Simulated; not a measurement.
# Pb4O2F2Cl2, r2SCAN with spin-orbit coupling: a self-consistent calculation at fixed positions

Program: an electronic-structure code (development build), plane waves with its own PAW datasets. The cell is strained, with displaced atoms. It was generated, and needn't be a real material.

## Input

Lengths are in Å, energies in eV and positions fractional. Keys for the starting density, mixing and convergence are left out.

```yaml
crystal:
  lattice:
    - [-6.029457, -0.054032, -0.073936]
    - [-0.054032, -5.856471, 0.119875]
    - [0.10806, 2.796836, 6.324413]
  atoms:
    - { symbol: Pb, position: [0.765948, 0.915907, 0.286711] }
    - { symbol: Pb, position: [0.223736, 0.379748, 0.246398] }
    - { symbol: Pb, position: [0.744097, 0.613481, 0.700013] }
    - { symbol: Pb, position: [0.281366, 0.08273, 0.675494] }
    - { symbol: O, position: [0.002138, 0.251434, 0.512196] }
    - { symbol: O, position: [0.963514, 0.756897, 0.476948] }
    - { symbol: F, position: [0.486886, 0.259709, 0.50372] }
    - { symbol: F, position: [0.556411, 0.758681, 0.509669] }
    - { symbol: Cl, position: [0.745225, 0.254124, 0.994989] }
    - { symbol: Cl, position: [0.21747, 0.760302, 0.996943] }
kpoints:
  mp_grid: { grid: [3, 4, 3], shift: [0.5, 0.0, 0.5] }
magnetization:
  noncollinear: true
  spin_orbit: true
scf:
  occupations: { method: fermi_dirac }
hamiltonian:
  pseudopotentials: { kind: paw_fr }
  xc: r2scan
basis:
  ecutwfc: 500
```

## Result

- Free energy: -52476.1610 eV per cell, -5247.6161 eV per atom (its zero depends on the PAW datasets)
- Energy extrapolated to zero smearing: -52476.1609 eV per cell
- Valence electrons: 96
- k-points at the start of the run: 19
- Spin: spinor wavefunctions, with every site's spin moment under 0.01 μB

Electrons near each atom are the smooth valence density's integral over a sphere (radii in Å: Pb 1.40, O 0.95, F 0.96, Cl 1.28). The spheres may overlap, only waves up to 11 Å⁻¹ are summed, and the values aren't ionic charges.

| Atom | Electrons |
|---|---|
| Pb 1 | 11.88 |
| Pb 2 | 11.69 |
| Pb 3 | 11.86 |
| Pb 4 | 11.81 |
| O 5 | 5.53 |
| O 6 | 5.57 |
| F 7 | 6.72 |
| F 8 | 6.76 |
| Cl 9 | 6.17 |
| Cl 10 | 6.17 |

Long-wave Fourier components of the smooth valence density, as its integral over the cell times exp(-iG·r), in electrons:

| h k l | d, Å | Re | Im |
|---|---|---|---|
| 0 0 1 | 6.379 | -23.8 | -0.99 |
| 1 0 0 | 6.027 | -0.09 | 3.56 |
| 0 1 0 | 5.404 | 3.14 | -0.24 |
| 0 1 -1 | 5.238 | -0.98 | -0.38 |
| 1 0 -1 | 4.438 | 4.01 | 1.72 |
| 1 0 1 | 4.326 | 2.27 | -9.20 |
| 1 1 0 | 4.037 | -17.6 | 0.94 |
| 1 -1 0 | 4.010 | 14.8 | -1.97 |
| 1 1 -1 | 4.008 | -10.2 | 3.51 |
| 1 -1 1 | 3.901 | 10.2 | 0.85 |
| 0 1 1 | 3.510 | -5.33 | -1.38 |
| 0 1 -2 | 3.374 | 4.46 | -1.54 |
| 0 0 2 | 3.189 | 1.91 | -7.80 |
| 1 -1 -1 | 3.046 | -37.1 | 4.21 |

This state isn't known to be the ground state.
